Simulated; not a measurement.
# HfRh3, r2SCAN +U: a self-consistent calculation at fixed positions

Program: an electronic-structure code (development build), plane waves with its own PAW datasets. The cell is a known structure type with other elements put in, then strained and with its atoms displaced. It was generated, and needn't be a real material.

## Input

Lengths are in Å, energies in eV and positions fractional. Keys for the starting density, mixing and convergence are left out.

```yaml
crystal:
  lattice:
    - [3.913464, -0.017469, -0.037609]
    - [-0.017469, 3.92411, -0.031256]
    - [-0.037609, -0.031256, 3.890003]
  atoms:
    - { symbol: Hf, position: [0.000267, 0.068443, 0.963971] }
    - { symbol: Rh, position: [0.012403, 0.47998, 0.486635] }
    - { symbol: Rh, position: [0.490199, 0.057202, 0.458878] }
    - { symbol: Rh, position: [0.491789, 0.485126, 0.000186] }
kpoints:
  mp_grid: { grid: [5, 5, 5], shift: [0.0, 0.0, 0.0] }
magnetization:
  spin_polarized: false
scf:
  occupations: { method: fermi_dirac }
  lower_state_search: "off"
hamiltonian:
  pseudopotentials: { kind: paw }
  xc: r2scan
  hubbard:
    projectors: all-electron-ortho-atomic
    sites: [{ species: Rh, l: d, u: 3.46, j: 0.89 }]
basis:
  ecutwfc: 500
```

## Result

- Free energy: -34975.6070 eV per cell, -8743.9018 eV per atom (its zero depends on the PAW datasets)
- Energy extrapolated to zero smearing: -34975.5429 eV per cell
- Valence electrons: 77
- k-points at the start of the run: 63
- Spin: not polarised

Electrons near each atom are the smooth valence density's integral over a sphere (radii in Å: Hf 1.40, Rh 1.40). The spheres may overlap, only waves up to 11 Å⁻¹ are summed, and the values aren't ionic charges.

| Atom | Electrons |
|---|---|
| Hf 1 | 24.32 |
| Rh 2 | 16.66 |
| Rh 3 | 16.63 |
| Rh 4 | 16.65 |

Eigenvalues of the Hubbard occupation matrices (for one spin):

- Rh 2 4d: 0.76 0.78 0.83 0.90 0.92
- Rh 3 4d: 0.77 0.78 0.81 0.90 0.92
- Rh 4 4d: 0.76 0.78 0.83 0.90 0.92

Long-wave Fourier components of the smooth valence density, as its integral over the cell times exp(-iG·r), in electrons:

| h k l | d, Å | Re | Im |
|---|---|---|---|
| 0 1 0 | 3.924 | 4.72 | -15.8 |
| 1 0 0 | 3.913 | 7.23 | -2.50 |
| 0 0 1 | 3.889 | 7.17 | 0.14 |
| 1 0 -1 | 2.785 | 5.94 | -4.62 |
| 0 1 -1 | 2.785 | 4.89 | -4.81 |
| 1 -1 0 | 2.783 | 6.01 | 4.40 |
| 1 1 0 | 2.758 | 5.24 | -3.03 |
| 0 1 1 | 2.740 | 5.93 | -1.21 |
| 1 0 1 | 2.732 | 5.46 | 6.17 |
| 1 1 -1 | 2.277 | 33.7 | -11.8 |
| 1 -1 -1 | 2.266 | 37.0 | 1.47 |
| 1 -1 1 | 2.261 | 32.9 | 12.1 |
| 1 1 1 | 2.224 | 36.5 | -0.92 |
| 0 2 0 | 1.962 | 25.2 | -10.4 |

This state isn't known to be the ground state.
